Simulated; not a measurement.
# Ni2Si6Y2, PBE: a self-consistent calculation at fixed positions

Program: an electronic-structure code (development build), plane waves with its own PAW datasets. The cell is a slab in vacuum. It was generated, and needn't be a real material.

## Input

Lengths are in Å, energies in eV and positions fractional. Keys for the starting density, mixing and convergence are left out.

```yaml
crystal:
  lattice:
    - [4.026955, 0.0, 0.0]
    - [0.162815, -3.928359, 0.0]
    - [0.0, 0.0, 20.716975]
  atoms:
    - { symbol: Ni, position: [0.322853, 0.510916, 0.270431] }
    - { symbol: Si, position: [0.283709, 0.969114, 0.213196] }
    - { symbol: "Y", position: [0.829303, 0.042867, 0.326547] }
    - { symbol: Si, position: [0.845305, 0.48768, 0.208732] }
    - { symbol: Si, position: [0.861231, 0.477543, 0.460371] }
    - { symbol: Ni, position: [0.381148, 0.510206, 0.034358] }
    - { symbol: Si, position: [0.365653, 0.441558, 0.381444] }
    - { symbol: "Y", position: [0.266324, 0.976464, 0.496101] }
    - { symbol: Si, position: [0.31968, 0.961261, 0.089341] }
    - { symbol: Si, position: [0.871967, 0.473892, 0.083756] }
kpoints:
  mp_grid: { grid: [5, 5, 1], shift: [0.5, 0.5, 0.0] }
magnetization:
  spin_polarized: false
scf:
  occupations: { method: fermi_dirac }
  lower_state_search: "off"
hamiltonian:
  pseudopotentials: { kind: paw }
  xc: pbe
basis:
  ecutwfc: 420
```

## Result

- Free energy: -23193.0568 eV per cell, -2319.3057 eV per atom (its zero depends on the PAW datasets)
- Energy extrapolated to zero smearing: -23192.9717 eV per cell
- Valence electrons: 82
- k-points at the start of the run: 13
- Spin: not polarised

Electrons near each atom are the smooth valence density's integral over a sphere (radii in Å: Ni 1.38, Si 1.40, Y 1.40). The spheres may overlap, only waves up to 11 Å⁻¹ are summed, and the values aren't ionic charges.

| Atom | Electrons |
|---|---|
| Ni 1 | 18.16 |
| Si 2 | 3.49 |
| Y 3 | 8.95 |
| Si 4 | 3.32 |
| Si 5 | 3.37 |
| Ni 6 | 17.87 |
| Si 7 | 3.43 |
| Y 8 | 8.95 |
| Si 9 | 3.41 |
| Si 10 | 3.35 |

Long-wave Fourier components of the smooth valence density, as its integral over the cell times exp(-iG·r), in electrons:

| h k l | d, Å | Re | Im |
|---|---|---|---|
| 0 0 1 | 20.717 | 1.35 | -46.6 |
| 0 0 2 | 10.358 | 3.77 | 1.61 |
| 0 0 3 | 6.906 | 14.8 | -0.44 |
| 0 0 4 | 5.179 | 28.9 | -24.4 |
| 0 0 5 | 4.143 | -12.9 | -25.7 |
| 1 0 0 | 4.024 | -14.0 | -25.3 |
| 1 0 1 | 3.950 | -22.3 | 0.89 |
| 1 0 -1 | 3.950 | 1.32 | -10.9 |
| 0 1 0 | 3.928 | -20.7 | 0.57 |
| 0 1 1 | 3.860 | -19.8 | 15.4 |
| 0 1 -1 | 3.860 | -18.7 | -12.1 |
| 1 0 2 | 3.751 | -10.1 | -0.45 |
| 1 0 -2 | 3.751 | -0.37 | -8.69 |
| 0 1 2 | 3.673 | 4.40 | 7.16 |

This state isn't known to be the ground state.
